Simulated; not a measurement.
# Br4Be2, PBEsol: a self-consistent calculation at fixed positions

Program: an electronic-structure code (development build), plane waves with its own PAW datasets. The cell is strained, with displaced atoms. It was generated, and needn't be a real material.

## Input

Lengths are in Å, energies in eV and positions fractional. Keys for the starting density, mixing and convergence are left out.

```yaml
crystal:
  lattice:
    - [-0.000174, -0.002453, 5.621577]
    - [5.647046, 0.000605, -0.000175]
    - [2.824176, 5.276071, -2.813178]
  atoms:
    - { symbol: Br, position: [0.162036, 0.134529, 0.245752] }
    - { symbol: Br, position: [0.914225, 0.893969, 0.762518] }
    - { symbol: Br, position: [0.382908, 0.351423, 0.7238] }
    - { symbol: Br, position: [0.605538, 0.663041, 0.252122] }
    - { symbol: Be, position: [0.2395, 0.986159, 0.012122] }
    - { symbol: Be, position: [0.743643, 0.021757, 0.992809] }
kpoints:
  mp_grid: { grid: [4, 4, 4], shift: [0.5, 0.0, 0.5] }
magnetization:
  spin_polarized: false
scf:
  occupations: { method: gaussian, width: 0.2385 }
  lower_state_search: "off"
hamiltonian:
  pseudopotentials: { kind: paw }
  xc: pbesol
basis:
  ecutwfc: 420
```

## Result

- Free energy: -11131.7809 eV per cell, -1855.2968 eV per atom (its zero depends on the PAW datasets)
- Energy extrapolated to zero smearing: -11131.7809 eV per cell
- Valence electrons: 32
- k-points at the start of the run: 32
- Spin: not polarised

Electrons near each atom are the smooth valence density's integral over a sphere (radii in Å: Br 1.40, Be 1.31). The spheres may overlap, only waves up to 11 Å⁻¹ are summed, and the values aren't ionic charges.

| Atom | Electrons |
|---|---|
| Br 1 | 6.06 |
| Br 2 | 6.10 |
| Br 3 | 6.08 |
| Br 4 | 6.09 |
| Be 5 | 2.01 |
| Be 6 | 1.59 |

Long-wave Fourier components of the smooth valence density, as its integral over the cell times exp(-iG·r), in electrons:

| h k l | d, Å | Re | Im |
|---|---|---|---|
| 0 0 1 | 5.274 | 2.07 | -0.09 |
| 0 1 1 | 4.979 | 4.56 | 0.92 |
| 0 1 0 | 4.978 | 3.90 | -0.47 |
| 1 0 -1 | 4.963 | 1.67 | -1.38 |
| 1 0 0 | 4.959 | -0.75 | -2.05 |
| 1 -1 -1 | 3.984 | -2.48 | -0.16 |
| 1 1 0 | 3.984 | -0.38 | -0.18 |
| 1 -1 -2 | 3.180 | -11.8 | 0.96 |
| 1 1 -1 | 3.180 | 12.5 | -2.46 |
| 1 1 1 | 3.178 | -12.0 | 1.77 |
| 1 -1 0 | 3.178 | 12.1 | -0.53 |
| 0 1 2 | 2.985 | -1.49 | 0.89 |
| 0 1 -1 | 2.985 | 0.34 | 0.30 |
| 1 0 -2 | 2.982 | 1.54 | 0.03 |

This state isn't known to be the ground state.
